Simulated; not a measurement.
# O4Se2Rb2Eu4, r2SCAN: a self-consistent calculation at fixed positions

Program: an electronic-structure code (development build), plane waves with its own PAW datasets. The cell is a known structure type with other elements put in, at an estimated volume. It was generated, and needn't be a real material.

## Input

Lengths are in Å, energies in eV and positions fractional. Keys for the starting density, mixing and convergence are left out.

```yaml
crystal:
  lattice:
    - [10.628042, 0.0, 0.0]
    - [0.0, 5.984724, 0.0]
    - [0.0, 0.0, 4.374716]
  atoms:
    - { symbol: O, position: [0.6563, 0.2745, 0.5] }
    - { symbol: O, position: [0.3437, 0.7255, 0.5] }
    - { symbol: O, position: [0.1563, 0.2255, 0.0] }
    - { symbol: O, position: [0.8437, 0.7745, 0.0] }
    - { symbol: Se, position: [0.5, 0.5, 0.5] }
    - { symbol: Se, position: [0.0, 0.0, 0.0] }
    - { symbol: Rb, position: [0.5, 0.0, 0.0] }
    - { symbol: Rb, position: [0.0, 0.5, 0.5] }
    - { symbol: Eu, position: [0.73, 0.4211, 0.0] }
    - { symbol: Eu, position: [0.27, 0.5789, 0.0] }
    - { symbol: Eu, position: [0.23, 0.0789, 0.5] }
    - { symbol: Eu, position: [0.77, 0.9211, 0.5] }
kpoints:
  mp_grid: { grid: [2, 3, 4], shift: [0.0, 0.5, 0.0] }
magnetization:
  spin_polarized: false
scf:
  occupations: { method: fermi_dirac, width: 0.01 }
  lower_state_search: standard
hamiltonian:
  pseudopotentials: { kind: paw }
  xc: r2scan
basis:
  ecutwfc: 500
```

## Result

- Free energy: -54885.3854 eV per cell, -4573.7821 eV per atom (its zero depends on the PAW datasets)
- Energy extrapolated to zero smearing: -54885.3798 eV per cell
- Valence electrons: 142
- k-points at the start of the run: 14 (the crystal's symmetry wasn't imposed)
- Spin: not polarised

Electrons near each atom are the smooth valence density's integral over a sphere (radii in Å: O 0.95, Se 1.40, Rb 1.40, Eu 1.40). The spheres may overlap, only waves up to 11 Å⁻¹ are summed, and the values aren't ionic charges.

| Atom | Electrons |
|---|---|
| O 1 | 5.63 |
| O 2 | 5.63 |
| O 3 | 5.63 |
| O 4 | 5.63 |
| Se 5 | 14.99 |
| Se 6 | 14.99 |
| Rb 7 | 7.51 |
| Rb 8 | 7.51 |
| Eu 9 | 14.80 |
| Eu 10 | 14.80 |
| Eu 11 | 14.80 |
| Eu 12 | 14.80 |

Long-wave Fourier components of the smooth valence density, as its integral over the cell times exp(-iG·r), in electrons:

| h k l | d, Å | Re | Im |
|---|---|---|---|
| 2 0 0 | 5.314 | -20.4 | 0.00 |
| 1 1 0 | 5.215 | 22.5 | 0.00 |
| 1 -1 0 | 5.215 | 22.5 | 0.00 |
| 1 0 1 | 4.045 | 19.7 | 0.00 |
| 1 0 -1 | 4.045 | 19.7 | 0.00 |
| 2 1 0 | 3.974 | -24.5 | 0.00 |
| 2 -1 0 | 3.974 | 24.5 | 0.00 |
| 0 1 1 | 3.532 | -1.86 | 0.01 |
| 0 1 -1 | 3.532 | -1.86 | -0.01 |
| 1 1 1 | 3.352 | 4.16 | -0.03 |
| 1 1 -1 | 3.352 | 4.16 | 0.03 |
| 1 -1 1 | 3.352 | -4.16 | 0.03 |
| 1 -1 -1 | 3.352 | -4.16 | -0.03 |
| 3 1 0 | 3.049 | -1.79 | 0.00 |

This state isn't known to be the ground state.
